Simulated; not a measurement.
# S4As4Ni4, r2SCAN: a self-consistent calculation at fixed positions

Program: an electronic-structure code (development build), plane waves with its own PAW datasets. The cell matches entry 1529673 of the Crystallography Open Database, at 1.022 times its volume per atom.

## Input

Lengths are in Å, energies in eV and positions fractional. Keys for the starting density, mixing and convergence are left out.

```yaml
crystal:
  lattice:
    - [5.72324, 0.0, 0.0]
    - [0.0, 5.72324, 0.0]
    - [0.0, 0.0, 5.72324]
  atoms:
    - { symbol: S, position: [0.645, 0.645, 0.645] }
    - { symbol: S, position: [0.855, 0.355, 0.145] }
    - { symbol: S, position: [0.145, 0.855, 0.355] }
    - { symbol: S, position: [0.355, 0.145, 0.855] }
    - { symbol: As, position: [0.41, 0.41, 0.41] }
    - { symbol: As, position: [0.09, 0.59, 0.91] }
    - { symbol: As, position: [0.91, 0.09, 0.59] }
    - { symbol: As, position: [0.59, 0.91, 0.09] }
    - { symbol: Ni, position: [0.0, 0.0, 0.0] }
    - { symbol: Ni, position: [0.5, 0.0, 0.5] }
    - { symbol: Ni, position: [0.5, 0.5, 0.0] }
    - { symbol: Ni, position: [0.0, 0.5, 0.5] }
kpoints:
  mp_grid: { grid: [3, 3, 3], shift: [0.5, 0.5, 0.5] }
magnetization:
  spin_polarized: false
scf:
  occupations: { method: cold, width: 0.0633 }
  lower_state_search: "off"
hamiltonian:
  pseudopotentials: { kind: paw }
  xc: r2scan
basis:
  ecutwfc: 500
```

## Result

- Free energy: -46465.6586 eV per cell, -3872.1382 eV per atom (its zero depends on the PAW datasets)
- Energy extrapolated to zero smearing: -46465.6649 eV per cell
- Valence electrons: 156
- k-points at the start of the run: 4
- Spin: not polarised

Electrons near each atom are the smooth valence density's integral over a sphere (radii in Å: S 1.32, As 1.40, Ni 1.38). The spheres may overlap, only waves up to 11 Å⁻¹ are summed, and the values aren't ionic charges.

| Atom | Electrons |
|---|---|
| S 1 | 5.45 |
| S 2 | 5.45 |
| S 3 | 5.45 |
| S 4 | 5.45 |
| As 5 | 14.06 |
| As 6 | 14.06 |
| As 7 | 14.06 |
| As 8 | 14.06 |
| Ni 9 | 17.90 |
| Ni 10 | 17.90 |
| Ni 11 | 17.90 |
| Ni 12 | 17.90 |

Long-wave Fourier components of the smooth valence density, as its integral over the cell times exp(-iG·r), in electrons:

| h k l | d, Å | Re | Im |
|---|---|---|---|
| 0 1 1 | 4.047 | 0.00 | 14.0 |
| 0 1 -1 | 4.047 | 0.00 | 14.0 |
| 1 0 1 | 4.047 | 0.00 | 14.0 |
| 1 0 -1 | 4.047 | 0.00 | -14.0 |
| 1 1 0 | 4.047 | 0.00 | 14.0 |
| 1 -1 0 | 4.047 | 0.00 | 14.0 |
| 1 1 1 | 3.304 | 28.7 | 0.66 |
| 1 1 -1 | 3.304 | 28.7 | -0.66 |
| 1 -1 1 | 3.304 | 28.7 | -0.66 |
| 1 -1 -1 | 3.304 | 28.7 | 0.66 |
| 0 0 2 | 2.862 | 67.4 | 0.00 |
| 0 2 0 | 2.862 | 67.4 | 0.00 |
| 2 0 0 | 2.862 | 67.4 | 0.00 |
| 0 1 2 | 2.559 | 0.00 | -22.7 |

This state isn't known to be the ground state.
